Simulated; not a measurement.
# Sr4H2I2F2Zn2Ge2, PBE: a self-consistent calculation at fixed positions

Program: an electronic-structure code (development build), plane waves with its own PAW datasets. The cell is a stack of two films. It was generated, and needn't be a real material.

## Input

Lengths are in Å, energies in eV and positions fractional. Keys for the starting density, mixing and convergence are left out.

```yaml
crystal:
  lattice:
    - [4.272699, -0.122061, 0.020641]
    - [-0.26726, 9.468155, 0.193481]
    - [0.041627, 0.178205, 8.582787]
  atoms:
    - { symbol: Sr, position: [0.962155, 0.269632, 0.137095] }
    - { symbol: Sr, position: [0.433588, 0.828214, 0.192504] }
    - { symbol: H, position: [0.445334, 0.106503, 0.061021] }
    - { symbol: H, position: [0.929756, 0.9983, 0.287664] }
    - { symbol: I, position: [0.93796, 0.656684, 0.379305] }
    - { symbol: I, position: [0.468364, 0.241604, 0.410561] }
    - { symbol: Sr, position: [0.696966, 0.635268, 0.866395] }
    - { symbol: Sr, position: [0.177799, 0.929006, 0.640254] }
    - { symbol: F, position: [0.707138, 0.777119, 0.620608] }
    - { symbol: F, position: [0.210039, 0.766856, 0.868455] }
    - { symbol: Zn, position: [0.642327, 0.278485, 0.640288] }
    - { symbol: Zn, position: [0.168538, 0.273353, 0.857405] }
    - { symbol: Ge, position: [0.190369, 0.453916, 0.619089] }
    - { symbol: Ge, position: [0.688028, 0.111791, 0.850927] }
kpoints:
  mp_grid: { grid: [4, 2, 2], shift: [0.5, 0.5, 0.5] }
magnetization:
  spin_polarized: false
scf:
  occupations: { method: fermi_dirac }
  lower_state_search: "off"
hamiltonian:
  pseudopotentials: { kind: paw }
  xc: pbe
basis:
  ecutwfc: 420
```

## Result

- Free energy: -46084.1947 eV per cell, -3291.7282 eV per atom (its zero depends on the PAW datasets)
- Energy extrapolated to zero smearing: -46084.1281 eV per cell
- Valence electrons: 142
- k-points at the start of the run: 8
- Spin: not polarised

Electrons near each atom are the smooth valence density's integral over a sphere (radii in Å: Sr 1.40, H 0.66, I 1.40, F 0.96, Zn 1.40, Ge 1.40). The spheres may overlap, only waves up to 11 Å⁻¹ are summed, and the values aren't ionic charges.

| Atom | Electrons |
|---|---|
| Sr 1 | 8.11 |
| Sr 2 | 8.00 |
| H 3 | 0.57 |
| H 4 | 0.58 |
| I 5 | 15.16 |
| I 6 | 15.37 |
| Sr 7 | 7.99 |
| Sr 8 | 7.99 |
| F 9 | 6.70 |
| F 10 | 6.70 |
| Zn 11 | 11.81 |
| Zn 12 | 11.37 |
| Ge 13 | 12.76 |
| Ge 14 | 12.96 |

Long-wave Fourier components of the smooth valence density, as its integral over the cell times exp(-iG·r), in electrons:

| h k l | d, Å | Re | Im |
|---|---|---|---|
| 0 1 0 | 9.450 | -5.38 | -15.3 |
| 0 0 1 | 8.577 | -17.3 | 25.0 |
| 0 1 1 | 6.487 | 23.4 | 0.47 |
| 0 1 -1 | 6.224 | 2.76 | -1.29 |
| 0 2 0 | 4.725 | -44.2 | -4.06 |
| 0 0 2 | 4.288 | -8.79 | 13.5 |
| 1 0 0 | 4.267 | -0.98 | 0.80 |
| 0 2 1 | 4.213 | -4.47 | -3.01 |
| 0 2 -1 | 4.068 | 5.22 | -12.0 |
| 1 -1 0 | 3.975 | -11.1 | -8.20 |
| 0 1 2 | 3.968 | -6.06 | -1.98 |
| 0 1 -2 | 3.845 | -5.54 | -5.60 |
| 1 0 1 | 3.838 | 4.19 | -1.71 |
| 1 1 0 | 3.809 | -14.9 | 19.3 |

This state isn't known to be the ground state.
